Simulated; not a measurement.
# Sc6RhTe2, r2SCAN: a self-consistent calculation at fixed positions

Program: an electronic-structure code (development build), plane waves with its own PAW datasets. The cell is a slab in vacuum. It was generated, and needn't be a real material.

## Input

Lengths are in Å, energies in eV and positions fractional. Keys for the starting density, mixing and convergence are left out.

```yaml
crystal:
  lattice:
    - [3.884077, 0.0, 0.0]
    - [-0.026197, -7.719001, 0.0]
    - [0.0, 0.0, 23.32457044]
  atoms:
    - { symbol: Sc, position: [0.001983, 0.068552, 0.524358] }
    - { symbol: Sc, position: [0.982849, 0.063699, 0.37972745] }
    - { symbol: Sc, position: [0.035169, 0.429221, 0.45029909] }
    - { symbol: Sc, position: [0.486953, 0.870353, 0.63557743] }
    - { symbol: Sc, position: [0.526666, 0.394047, 0.56990932] }
    - { symbol: Sc, position: [0.526995, 0.788868, 0.45883496] }
    - { symbol: Rh, position: [0.470413, 0.19468, 0.4575262] }
    - { symbol: Te, position: [0.019301, 0.671061, 0.55079143] }
    - { symbol: Te, position: [0.021033, 0.701578, 0.36442257] }
kpoints:
  mp_grid: { grid: [5, 3, 1], shift: [0.0, 0.0, 0.0] }
magnetization:
  spin_polarized: false
scf:
  occupations: { method: fermi_dirac }
  lower_state_search: "off"
hamiltonian:
  pseudopotentials: { kind: paw }
  xc: r2scan
efield:
  axis: 3
  dipole_correction: true
  amplitude: -0.116
basis:
  ecutwfc: 500
```

## Result

- Free energy: -33251.2366 eV per cell, -3694.5818 eV per atom (its zero depends on the PAW datasets)
- Energy extrapolated to zero smearing: -33251.0240 eV per cell
- Valence electrons: 115
- k-points at the start of the run: 8
- Spin: not polarised

Electrons near each atom are the smooth valence density's integral over a sphere (radii in Å: Sc 1.40, Rh 1.40, Te 1.40). The spheres may overlap, only waves up to 11 Å⁻¹ are summed, and the values aren't ionic charges.

| Atom | Electrons |
|---|---|
| Sc 1 | 9.48 |
| Sc 2 | 9.37 |
| Sc 3 | 9.56 |
| Sc 4 | 9.21 |
| Sc 5 | 9.35 |
| Sc 6 | 9.42 |
| Rh 7 | 16.35 |
| Te 8 | 14.27 |
| Te 9 | 14.23 |

Long-wave Fourier components of the smooth valence density, as its integral over the cell times exp(-iG·r), in electrons:

| h k l | d, Å | Re | Im |
|---|---|---|---|
| 0 0 1 | 23.325 | -98.2 | -10.5 |
| 0 0 2 | 11.662 | 58.1 | 14.7 |
| 0 0 3 | 7.775 | -17.2 | -10.7 |
| 0 1 0 | 7.719 | 4.51 | 10.3 |
| 0 1 1 | 7.328 | -3.40 | -5.51 |
| 0 1 -1 | 7.328 | -1.56 | -3.28 |
| 0 1 2 | 6.437 | 2.02 | -4.48 |
| 0 1 -2 | 6.437 | -5.77 | -12.2 |
| 0 0 4 | 5.831 | -6.39 | 2.38 |
| 0 1 3 | 5.478 | -4.15 | 9.94 |
| 0 1 -3 | 5.478 | 13.6 | 25.4 |
| 0 0 5 | 4.665 | 9.56 | 3.83 |
| 0 1 4 | 4.653 | 10.5 | -6.28 |
| 0 1 -4 | 4.653 | -16.6 | -26.4 |

This state isn't known to be the ground state.
